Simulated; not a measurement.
# O2Sm2Te, PBE: a self-consistent calculation at fixed positions

Program: an electronic-structure code (development build), plane waves with its own PAW datasets. The cell matches entry 1522149 of the Crystallography Open Database, at 1.010 times its volume per atom.

## Input

Lengths are in Å, energies in eV and positions fractional. Keys for the starting density, mixing and convergence are left out.

```yaml
crystal:
  lattice:
    - [0.0, 4.012202, 0.0]
    - [4.012202, 0.0, 0.0]
    - [2.006101, 2.006101, -6.3495]
  atoms:
    - { symbol: O, position: [0.25, 0.75, 0.5] }
    - { symbol: O, position: [0.75, 0.25, 0.5] }
    - { symbol: Sm, position: [0.33996, 0.33996, 0.32008] }
    - { symbol: Sm, position: [0.66004, 0.66004, 0.67992] }
    - { symbol: Te, position: [0.0, 0.0, 0.0] }
kpoints:
  mp_grid: { grid: [5, 5, 3], shift: [0.0, 0.0, 0.5] }
magnetization:
  spin_polarized: false
scf:
  occupations: { method: fermi_dirac }
  lower_state_search: "off"
hamiltonian:
  pseudopotentials: { kind: paw }
  xc: pbe
basis:
  ecutwfc: 420
```

## Result

- Free energy: -24603.9408 eV per cell, -4920.7882 eV per atom (its zero depends on the PAW datasets)
- Energy extrapolated to zero smearing: -24603.1967 eV per cell
- Valence electrons: 60
- k-points at the start of the run: 24
- Spin: not polarised

Electrons near each atom are the smooth valence density's integral over a sphere (radii in Å: O 0.95, Sm 1.40, Te 1.40). The spheres may overlap, only waves up to 11 Å⁻¹ are summed, and the values aren't ionic charges.

| Atom | Electrons |
|---|---|
| O 1 | 5.69 |
| O 2 | 5.69 |
| Sm 3 | 13.76 |
| Sm 4 | 13.76 |
| Te 5 | 14.15 |

Long-wave Fourier components of the smooth valence density, as its integral over the cell times exp(-iG·r), in electrons:

| h k l | d, Å | Re | Im |
|---|---|---|---|
| 0 0 1 | 6.349 | -8.91 | 0.00 |
| 0 1 0 | 3.826 | 0.05 | 0.00 |
| 0 1 1 | 3.826 | 0.05 | 0.00 |
| 1 0 0 | 3.826 | 0.05 | 0.00 |
| 1 0 1 | 3.826 | 0.05 | 0.00 |
| 0 0 2 | 3.175 | 7.61 | 0.00 |
| 0 1 2 | 2.912 | 25.9 | 0.00 |
| 0 1 -1 | 2.912 | 25.9 | 0.00 |
| 1 0 2 | 2.912 | 25.9 | 0.00 |
| 1 0 -1 | 2.912 | 25.9 | 0.00 |
| 1 1 1 | 2.837 | 16.5 | 0.00 |
| 1 -1 0 | 2.837 | 16.5 | 0.00 |
| 1 1 0 | 2.590 | 9.92 | 0.00 |
| 1 1 2 | 2.590 | 9.92 | 0.00 |

This state isn't known to be the ground state.
